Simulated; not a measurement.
# F6AgRb2Na, r2SCAN with spin-orbit coupling: a self-consistent calculation at fixed positions

Program: an electronic-structure code (development build), plane waves with its own PAW datasets. The cell is a known structure type with other elements put in, at an estimated volume. It was generated, and needn't be a real material.

## Input

Lengths are in Å, energies in eV and positions fractional. Keys for the starting density, mixing and convergence are left out.

```yaml
crystal:
  lattice:
    - [0.0, 5.94395, 0.0]
    - [5.94395, 0.0, 0.0]
    - [2.971975, 2.971975, -4.351192]
  atoms:
    - { symbol: F, position: [0.231, 0.231, 0.538] }
    - { symbol: F, position: [0.769, 0.769, 0.462] }
    - { symbol: Ag, position: [0.0, 0.0, 0.0] }
    - { symbol: Rb, position: [0.75, 0.25, 0.5] }
    - { symbol: Rb, position: [0.25, 0.75, 0.5] }
    - { symbol: F, position: [0.221, 0.221, 0.0] }
    - { symbol: F, position: [0.221, 0.779, 0.0] }
    - { symbol: F, position: [0.779, 0.779, 0.0] }
    - { symbol: F, position: [0.779, 0.221, 0.0] }
    - { symbol: Na, position: [0.5, 0.5, 0.0] }
kpoints:
  mp_grid: { grid: [4, 4, 4], shift: [0.0, 0.0, 0.5] }
magnetization:
  noncollinear: true
  spin_orbit: true
scf:
  occupations: { method: fermi_dirac }
hamiltonian:
  pseudopotentials: { kind: paw_fr }
  xc: r2scan
basis:
  ecutwfc: 500
```

## Result

- Free energy: -20495.2107 eV per cell, -2049.5211 eV per atom (its zero depends on the PAW datasets)
- Energy extrapolated to zero smearing: -20495.1308 eV per cell
- Valence electrons: 88
- k-points at the start of the run: 64 (the crystal's symmetry wasn't imposed)
- Spin: spinor wavefunctions, with every site's spin moment under 0.01 μB

Electrons near each atom are the smooth valence density's integral over a sphere (radii in Å: F 0.96, Ag 1.40, Rb 1.40, Na 1.40). The spheres may overlap, only waves up to 11 Å⁻¹ are summed, and the values aren't ionic charges.

| Atom | Electrons |
|---|---|
| F 1 | 6.76 |
| F 2 | 6.76 |
| Ag 3 | 19.41 |
| Rb 4 | 7.47 |
| Rb 5 | 7.47 |
| F 6 | 6.78 |
| F 7 | 6.78 |
| F 8 | 6.78 |
| F 9 | 6.78 |
| Na 10 | 8.33 |

Long-wave Fourier components of the smooth valence density, as its integral over the cell times exp(-iG·r), in electrons:

| h k l | d, Å | Re | Im |
|---|---|---|---|
| 0 1 0 | 4.908 | 14.3 | 0.00 |
| 0 1 1 | 4.908 | 14.3 | 0.00 |
| 1 0 0 | 4.908 | 14.3 | 0.00 |
| 1 0 1 | 4.908 | 14.3 | 0.00 |
| 0 0 1 | 4.351 | 23.5 | 0.00 |
| 1 1 1 | 4.203 | 24.2 | 0.00 |
| 1 -1 0 | 4.203 | 24.2 | 0.00 |
| 1 1 0 | 3.023 | 17.4 | 0.00 |
| 1 1 2 | 3.023 | 17.4 | 0.00 |
| 1 -1 1 | 3.023 | 17.4 | 0.00 |
| 1 -1 -1 | 3.023 | 17.4 | 0.00 |
| 0 2 1 | 2.972 | 17.8 | 0.00 |
| 2 0 1 | 2.972 | 17.8 | 0.00 |
| 0 1 2 | 2.607 | 4.93 | 0.00 |

A later search on this cell and these settings reached a state 24 meV per atom lower, so the state above isn't the ground state.
